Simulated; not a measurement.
# MoGa, LDA: a self-consistent calculation at fixed positions

Program: an electronic-structure code (development build), plane waves with its own PAW datasets. The cell is a known structure type with other elements put in, at an estimated volume. It was generated, and needn't be a real material.

## Input

Lengths are in Å, energies in eV and positions fractional. Keys for the starting density, mixing and convergence are left out.

```yaml
crystal:
  lattice:
    - [0.0, 2.66032049, 2.66032049]
    - [2.66032049, 0.0, 2.66032049]
    - [2.66032049, 2.66032049, 0.0]
  atoms:
    - { symbol: Mo, position: [0.5, 0.5, 0.5] }
    - { symbol: Ga, position: [0.0, 0.0, 0.0] }
kpoints:
  mp_grid: { grid: [6, 6, 6], shift: [0.0, 0.0, 0.0] }
magnetization:
  spin_polarized: false
scf:
  occupations: { method: fermi_dirac }
  lower_state_search: "off"
hamiltonian:
  pseudopotentials: { kind: paw }
  xc: lda
basis:
  ecutwfc: 420
```

## Result

- Free energy: -8548.4973 eV per cell, -4274.2487 eV per atom (its zero depends on the PAW datasets)
- Energy extrapolated to zero smearing: -8548.4578 eV per cell
- Valence electrons: 27
- k-points at the start of the run: 16
- Spin: not polarised

Electrons near each atom are the smooth valence density's integral over a sphere (radii in Å: Mo 1.40, Ga 1.40). The spheres may overlap, only waves up to 11 Å⁻¹ are summed, and the values aren't ionic charges.

| Atom | Electrons |
|---|---|
| Mo 1 | 12.43 |
| Ga 2 | 12.37 |

Long-wave Fourier components of the smooth valence density, as its integral over the cell times exp(-iG·r), in electrons:

| h k l | d, Å | Re | Im |
|---|---|---|---|
| 0 0 1 | 3.072 | 1.36 | 0.00 |
| 0 1 0 | 3.072 | 1.36 | 0.00 |
| 1 0 0 | 3.072 | 1.36 | 0.00 |
| 1 1 1 | 3.072 | 1.36 | 0.00 |
| 0 1 1 | 2.660 | 15.1 | 0.00 |
| 1 0 1 | 2.660 | 15.1 | 0.00 |
| 1 1 0 | 2.660 | 15.1 | 0.00 |
| 0 1 -1 | 1.881 | 10.5 | 0.00 |
| 1 0 -1 | 1.881 | 10.5 | 0.00 |
| 1 1 2 | 1.881 | 10.5 | 0.00 |
| 1 2 1 | 1.881 | 10.5 | 0.00 |
| 1 -1 0 | 1.881 | 10.5 | 0.00 |
| 2 1 1 | 1.881 | 10.5 | 0.00 |
| 1 1 -1 | 1.604 | 2.98 | 0.00 |

This state isn't known to be the ground state.
